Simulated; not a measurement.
# Ir6Sn5B2, PBE: a self-consistent calculation at fixed positions

Program: an electronic-structure code (development build), plane waves with its own PAW datasets. The cell is disordered. It was generated, and needn't be a real material.

## Input

Lengths are in Å, energies in eV and positions fractional. Keys for the starting density, mixing and convergence are left out.

```yaml
crystal:
  lattice:
    - [5.888312, 0.387418, -0.120178]
    - [-0.766686, 7.031586, 0.118884]
    - [-1.050981, 0.008362, 5.489303]
  atoms:
    - { symbol: Ir, position: [0.883488, 0.582859, 0.043909] }
    - { symbol: Ir, position: [0.437548, 0.973913, 0.412195] }
    - { symbol: Ir, position: [0.1336, 0.689978, 0.471854] }
    - { symbol: Ir, position: [0.593148, 0.317422, 0.298635] }
    - { symbol: Ir, position: [0.67142, 0.910769, 0.880333] }
    - { symbol: Ir, position: [0.462512, 0.664265, 0.160349] }
    - { symbol: Sn, position: [0.902933, 0.002173, 0.499146] }
    - { symbol: Sn, position: [0.16588, 0.928685, 0.958523] }
    - { symbol: Sn, position: [0.971103, 0.361335, 0.657895] }
    - { symbol: Sn, position: [0.93477, 0.206786, 0.09335] }
    - { symbol: Sn, position: [0.489452, 0.507669, 0.7315] }
    - { symbol: B, position: [0.232321, 0.379863, 0.392699] }
    - { symbol: B, position: [0.26496, 0.147175, 0.667871] }
kpoints:
  mp_grid: { grid: [3, 3, 4], shift: [0.0, 0.0, 0.0] }
magnetization:
  spin_polarized: false
scf:
  occupations: { method: fermi_dirac }
  lower_state_search: "off"
hamiltonian:
  pseudopotentials: { kind: paw }
  xc: pbe
basis:
  ecutwfc: 420
```

## Result

- Free energy: -102034.8792 eV per cell, -7848.8369 eV per atom (its zero depends on the PAW datasets)
- Energy extrapolated to zero smearing: -102034.7122 eV per cell
- Valence electrons: 178
- k-points at the start of the run: 19
- Spin: not polarised

Electrons near each atom are the smooth valence density's integral over a sphere (radii in Å: Ir 1.40, Sn 1.40, B 1.15). The spheres may overlap, only waves up to 11 Å⁻¹ are summed, and the values aren't ionic charges.

| Atom | Electrons |
|---|---|
| Ir 1 | 15.92 |
| Ir 2 | 16.00 |
| Ir 3 | 16.03 |
| Ir 4 | 15.96 |
| Ir 5 | 15.87 |
| Ir 6 | 15.93 |
| Sn 7 | 12.61 |
| Sn 8 | 12.49 |
| Sn 9 | 12.60 |
| Sn 10 | 12.65 |
| Sn 11 | 12.38 |
| B 12 | 2.66 |
| B 13 | 2.66 |

Long-wave Fourier components of the smooth valence density, as its integral over the cell times exp(-iG·r), in electrons:

| h k l | d, Å | Re | Im |
|---|---|---|---|
| 0 1 0 | 7.064 | 1.24 | 12.2 |
| 1 0 0 | 5.770 | 0.09 | 8.67 |
| 0 0 1 | 5.465 | -0.14 | -11.7 |
| 1 -1 0 | 4.550 | -13.6 | 6.99 |
| 1 0 -1 | 4.452 | 4.23 | 4.22 |
| 1 1 0 | 4.392 | 16.7 | -10.7 |
| 0 1 1 | 4.387 | -6.20 | 11.8 |
| 0 1 -1 | 4.261 | -2.89 | 7.04 |
| 1 -1 -1 | 3.859 | 25.6 | -10.3 |
| 1 1 -1 | 3.681 | -4.17 | -9.80 |
| 1 0 1 | 3.613 | 1.60 | 26.7 |
| 0 2 0 | 3.532 | 14.5 | 5.08 |
| 1 -1 1 | 3.220 | 1.92 | 14.2 |
| 1 1 1 | 3.213 | -6.83 | -31.0 |

This state isn't known to be the ground state.
